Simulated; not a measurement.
# Si4Ce2Mn2, PBE: a self-consistent calculation at fixed positions

Program: an electronic-structure code (development build), plane waves with its own PAW datasets. The cell is a slab in vacuum. It was generated, and needn't be a real material.

## Input

Lengths are in Å, energies in eV and positions fractional. Keys for the starting density, mixing and convergence are left out.

```yaml
crystal:
  lattice:
    - [4.154263, 0.0, 0.0]
    - [0.232507, -8.753283, 0.0]
    - [0.0, 0.0, 20.24249877]
  atoms:
    - { symbol: Si, position: [0.768495, 0.126813, 0.52365253] }
    - { symbol: Si, position: [0.274756, 0.000677, 0.53675599] }
    - { symbol: Ce, position: [0.765024, 0.825559, 0.45897491], spin: 1.0 }
    - { symbol: Ce, position: [0.249901, 0.214427, 0.41990863], spin: -1.0 }
    - { symbol: Si, position: [0.771713, 0.403204, 0.50397009] }
    - { symbol: Si, position: [0.263696, 0.735203, 0.56530777] }
    - { symbol: Mn, position: [0.759809, 0.582125, 0.58009137], spin: 4.5 }
    - { symbol: Mn, position: [0.261552, 0.552947, 0.48769431], spin: -4.5 }
kpoints:
  mp_grid: { grid: [4, 2, 1], shift: [0.0, 0.0, 0.0] }
magnetization:
  spin_polarized: true
scf:
  occupations: { method: fermi_dirac, width: 0.0955 }
hamiltonian:
  pseudopotentials: { kind: paw }
  xc: pbe
efield:
  axis: 3
  dipole_correction: true
basis:
  ecutwfc: 420
```

## Result

- Free energy: -23488.4450 eV per cell, -2936.0556 eV per atom (its zero depends on the PAW datasets)
- Energy extrapolated to zero smearing: -23488.1729 eV per cell
- Valence electrons: 70
- k-points at the start of the run: 6
- Spin: collinear
- Total spin moment of the cell: about 0.1 μB

Electrons near each atom are the smooth valence density's integral over a sphere (radii in Å: Si 1.40, Ce 1.40, Mn 1.40). The spheres may overlap, only waves up to 11 Å⁻¹ are summed, and the values aren't ionic charges. The spin moments are the program's own, from other spheres that don't overlap.

| Atom | Electrons | Spin moment, μB |
|---|---|---|
| Si 1 | 3.46 | 0.00 |
| Si 2 | 3.47 | -0.01 |
| Ce 3 | 9.36 | 0.78 |
| Ce 4 | 9.34 | -1.05 |
| Si 5 | 3.59 | 0.00 |
| Si 6 | 3.56 | -0.03 |
| Mn 7 | 14.36 | 3.14 |
| Mn 8 | 14.47 | -2.76 |

Long-wave Fourier components of the smooth valence density, as the integral over the cell of the density times exp(-iG·r), in electrons:

| h k l | d, Å | Re | Im |
|---|---|---|---|
| 0 0 1 | 20.242 | -64.5 | 0.59 |
| 0 0 2 | 10.121 | 50.1 | -0.98 |
| 0 1 0 | 8.753 | -16.0 | 9.84 |
| 0 1 1 | 8.034 | 8.63 | -15.7 |
| 0 1 -1 | 8.034 | 21.4 | -3.35 |
| 0 0 3 | 6.747 | -31.5 | 0.74 |
| 0 1 2 | 6.621 | -2.06 | 18.9 |
| 0 1 -2 | 6.621 | -22.5 | -1.67 |
| 0 1 3 | 5.344 | -1.69 | -18.1 |
| 0 1 -3 | 5.344 | 18.7 | 4.00 |
| 0 0 4 | 5.061 | 14.1 | 0.62 |
| 0 1 4 | 4.381 | 1.87 | 13.5 |
| 0 1 -4 | 4.381 | -11.4 | -3.50 |
| 0 2 0 | 4.377 | 6.10 | -16.0 |

A later search on this cell and these settings reached a state 1.7 meV per atom lower, so the state above isn't the ground state. An open f shell has many self-consistent states, and a run often ends in a higher one.
